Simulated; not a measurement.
# ZnPtC6N6, a composed functional: a self-consistent calculation at fixed positions

Program: an electronic-structure code (development build), plane waves with its own PAW datasets. The cell is strained, with displaced atoms. It was generated, and needn't be a real material.

## Input

Lengths are in Å, energies in eV and positions fractional. Keys for the starting density, mixing and convergence are left out.

```yaml
crystal:
  lattice:
    - [-0.0076715, 5.16542837, 5.22104333]
    - [5.13487776, 0.07035268, 5.14301915]
    - [5.08588194, 5.03840836, 0.1193485]
  atoms:
    - { symbol: Zn, position: [0.51166726, 0.50087534, 0.48762812] }
    - { symbol: Pt, position: [0.02059761, 0.98719577, 0.0086871] }
    - { symbol: C, position: [0.20161777, 0.20101019, 0.81008349] }
    - { symbol: C, position: [0.78892516, 0.80609956, 0.20401576] }
    - { symbol: C, position: [0.81005789, 0.1893283, 0.19751561] }
    - { symbol: C, position: [0.21218592, 0.79183767, 0.79475514] }
    - { symbol: C, position: [0.18931667, 0.80451528, 0.19378684] }
    - { symbol: C, position: [0.78618647, 0.20679929, 0.82337096] }
    - { symbol: "N", position: [0.30389625, 0.30570209, 0.69196501] }
    - { symbol: "N", position: [0.72031929, 0.69955862, 0.29345032] }
    - { symbol: "N", position: [0.67050697, 0.32359106, 0.31426233] }
    - { symbol: "N", position: [0.28871292, 0.73542292, 0.68325289] }
    - { symbol: "N", position: [0.3049589, 0.70167673, 0.28417764] }
    - { symbol: "N", position: [0.69075693, 0.30639292, 0.69683143] }
kpoints:
  mp_grid: { grid: [3, 3, 3], shift: [0.0, 0.5, 0.0] }
magnetization:
  spin_polarized: false
scf:
  occupations: { method: fermi_dirac }
  lower_state_search: "off"
hamiltonian:
  pseudopotentials: { kind: paw }
  xc:
    exchange: { pbe: { weight: 1.0, kappa: 0.849, mu: 0.16 } }
    correlation: pbe
basis:
  ecutwfc: 420
```

## Result

- Free energy: -19466.4494 eV per cell, -1390.4607 eV per atom (its zero depends on the PAW datasets)
- Energy extrapolated to zero smearing: -19466.4494 eV per cell
- Valence electrons: 84
- k-points at the start of the run: 14
- Spin: not polarised

Electrons near each atom are the smooth valence density's integral over a sphere (radii in Å: Zn 1.40, Pt 1.40, C 1.06, N 1.02). The spheres may overlap, only waves up to 11 Å⁻¹ are summed, and the values aren't ionic charges.

| Atom | Electrons |
|---|---|
| Zn 1 | 12.20 |
| Pt 2 | 17.84 |
| C 3 | 5.08 |
| C 4 | 5.74 |
| C 5 | 4.19 |
| C 6 | 5.88 |
| C 7 | 5.43 |
| C 8 | 4.72 |
| N 9 | 5.60 |
| N 10 | 6.07 |
| N 11 | 5.13 |
| N 12 | 6.14 |
| N 13 | 5.64 |
| N 14 | 5.43 |

Long-wave Fourier components of the smooth valence density, as its integral over the cell times exp(-iG·r), in electrons:

| h k l | d, Å | Re | Im |
|---|---|---|---|
| 1 0 0 | 5.972 | 1.80 | -1.52 |
| 1 1 1 | 5.959 | 3.31 | -1.48 |
| 0 1 0 | 5.850 | 2.75 | 2.01 |
| 0 0 1 | 5.776 | 2.72 | -2.14 |
| 1 1 0 | 5.119 | 42.9 | -1.33 |
| 0 1 1 | 5.114 | 43.6 | 1.47 |
| 1 0 1 | 5.064 | 43.1 | -2.71 |
| 2 1 1 | 3.672 | 13.1 | -3.06 |
| 1 2 1 | 3.633 | 13.4 | 1.41 |
| 1 -1 0 | 3.619 | 13.9 | -5.46 |
| 1 0 -1 | 3.603 | 13.8 | -1.75 |
| 1 1 2 | 3.578 | 14.3 | -2.08 |
| 0 1 -1 | 3.532 | 13.4 | 0.34 |
| 2 2 1 | 3.121 | 3.70 | -1.38 |

This state isn't known to be the ground state.
